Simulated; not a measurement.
# Cd2Br4Mg2I4, r2SCAN: a self-consistent calculation at fixed positions

Program: an electronic-structure code (development build), plane waves with its own PAW datasets. The cell is a stack of two films. It was generated, and needn't be a real material.

## Input

Lengths are in Å, energies in eV and positions fractional. Keys for the starting density, mixing and convergence are left out.

```yaml
crystal:
  lattice:
    - [6.624557, -0.046577, 0.081153]
    - [-0.605355, 3.880554, 0.023905]
    - [0.174268, 0.113273, 14.644694]
  atoms:
    - { symbol: Cd, position: [0.088923, 0.790778, 0.105223] }
    - { symbol: Cd, position: [0.995475, 0.228818, 0.323498] }
    - { symbol: Br, position: [0.820191, 0.153377, 0.165356] }
    - { symbol: Br, position: [0.716605, 0.594854, 0.37959] }
    - { symbol: Br, position: [0.358498, 0.44585, 0.050487] }
    - { symbol: Br, position: [0.271328, 0.889464, 0.269719] }
    - { symbol: Mg, position: [0.819128, 0.183233, 0.666069] }
    - { symbol: Mg, position: [0.800753, 0.678915, 0.931372] }
    - { symbol: I, position: [0.577866, 0.690446, 0.57595] }
    - { symbol: I, position: [0.562593, 0.200901, 0.842201] }
    - { symbol: I, position: [0.061099, 0.179476, 0.491732] }
    - { symbol: I, position: [0.057491, 0.691049, 0.756141] }
kpoints:
  mp_grid: { grid: [3, 5, 2], shift: [0.5, 0.5, 0.5] }
magnetization:
  spin_polarized: false
scf:
  occupations: { method: cold, width: 0.0464 }
  lower_state_search: "off"
hamiltonian:
  pseudopotentials: { kind: paw }
  xc: r2scan
basis:
  ecutwfc: 500
```

## Result

- Free energy: -61680.5076 eV per cell, -5140.0423 eV per atom (its zero depends on the PAW datasets)
- Energy extrapolated to zero smearing: -61680.5068 eV per cell
- Valence electrons: 156
- k-points at the start of the run: 15
- Spin: not polarised

Electrons near each atom are the smooth valence density's integral over a sphere (radii in Å: Cd 1.40, Br 1.40, Mg 1.40, I 1.40). The spheres may overlap, only waves up to 11 Å⁻¹ are summed, and the values aren't ionic charges.

| Atom | Electrons |
|---|---|
| Cd 1 | 18.67 |
| Cd 2 | 18.83 |
| Br 3 | 6.12 |
| Br 4 | 6.11 |
| Br 5 | 6.11 |
| Br 6 | 6.15 |
| Mg 7 | 8.84 |
| Mg 8 | 8.69 |
| I 9 | 15.12 |
| I 10 | 15.16 |
| I 11 | 15.20 |
| I 12 | 15.16 |

Long-wave Fourier components of the smooth valence density, as its integral over the cell times exp(-iG·r), in electrons:

| h k l | d, Å | Re | Im |
|---|---|---|---|
| 0 0 1 | 14.640 | -6.94 | 0.84 |
| 0 0 2 | 7.320 | -6.04 | -1.18 |
| 1 0 0 | 6.537 | 37.4 | 9.94 |
| 1 0 1 | 6.028 | -23.0 | -31.3 |
| 1 0 -1 | 5.911 | 11.7 | 17.5 |
| 1 0 2 | 4.941 | -21.0 | -2.20 |
| 0 0 3 | 4.880 | -7.20 | -7.47 |
| 1 0 -2 | 4.813 | -2.48 | 1.94 |
| 1 0 3 | 3.961 | -12.1 | -22.9 |
| 0 1 0 | 3.876 | 3.95 | -0.14 |
| 1 0 -3 | 3.862 | 31.4 | 38.1 |
| 0 1 1 | 3.762 | -10.1 | 10.3 |
| 0 1 -1 | 3.732 | 5.43 | 26.2 |
| 0 0 4 | 3.660 | -12.6 | -28.7 |

This state isn't known to be the ground state.
